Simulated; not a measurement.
# Co2F3O, PBE: a self-consistent calculation at fixed positions

Program: an electronic-structure code (development build), plane waves with its own PAW datasets. The cell is a crystal's, with a point defect. It was generated, and needn't be a real material.

## Input

Lengths are in Å, energies in eV and positions fractional. Keys for the starting density, mixing and convergence are left out.

```yaml
crystal:
  lattice:
    - [4.718555, -0.057652, 0.027421]
    - [-0.057652, 4.712062, -0.058639]
    - [0.018582, -0.039739, 3.076535]
  atoms:
    - { symbol: Co, position: [0.008178, 0.018335, 0.001385] }
    - { symbol: Co, position: [0.522721, 0.50787, 0.52302] }
    - { symbol: F, position: [0.312978, 0.305992, 0.985932] }
    - { symbol: F, position: [0.205452, 0.799994, 0.505486] }
    - { symbol: F, position: [0.709661, 0.690948, 0.980158] }
    - { symbol: O, position: [0.795684, 0.191692, 0.516242] }
kpoints:
  mp_grid: { grid: [4, 4, 6], shift: [0.0, 0.5, 0.5] }
magnetization:
  spin_polarized: false
scf:
  occupations: { method: fermi_dirac }
  lower_state_search: "off"
hamiltonian:
  pseudopotentials: { kind: paw }
  xc: pbe
basis:
  ecutwfc: 420
```

## Result

- Free energy: -13241.4841 eV per cell, -2206.9140 eV per atom (its zero depends on the PAW datasets)
- Energy extrapolated to zero smearing: -13241.3719 eV per cell
- Valence electrons: 61
- k-points at the start of the run: 48
- Spin: not polarised

Electrons near each atom are the smooth valence density's integral over a sphere (radii in Å: Co 1.39, F 0.96, O 0.95). The spheres may overlap, only waves up to 11 Å⁻¹ are summed, and the values aren't ionic charges.

| Atom | Electrons |
|---|---|
| Co 1 | 16.67 |
| Co 2 | 16.84 |
| F 3 | 6.69 |
| F 4 | 6.68 |
| F 5 | 6.72 |
| O 6 | 5.51 |

Long-wave Fourier components of the smooth valence density, as its integral over the cell times exp(-iG·r), in electrons:

| h k l | d, Å | Re | Im |
|---|---|---|---|
| 1 0 0 | 4.717 | -0.62 | 0.70 |
| 0 1 0 | 4.710 | -0.66 | -0.02 |
| 1 -1 0 | 3.374 | 28.9 | -1.61 |
| 1 1 0 | 3.293 | 27.0 | -3.91 |
| 0 0 1 | 3.076 | 1.04 | 3.54 |
| 0 1 -1 | 2.605 | 16.5 | -1.07 |
| 1 0 1 | 2.590 | 16.5 | -2.92 |
| 1 0 -1 | 2.563 | 17.7 | 0.91 |
| 0 1 1 | 2.546 | 16.2 | -4.91 |
| 2 0 0 | 2.359 | 7.05 | -3.65 |
| 0 2 0 | 2.355 | 8.09 | -3.41 |
| 1 -1 1 | 2.303 | 15.8 | 3.40 |
| 1 1 -1 | 2.259 | -14.9 | -0.62 |
| 1 -1 -1 | 2.244 | 15.2 | -0.59 |

This state isn't known to be the ground state.
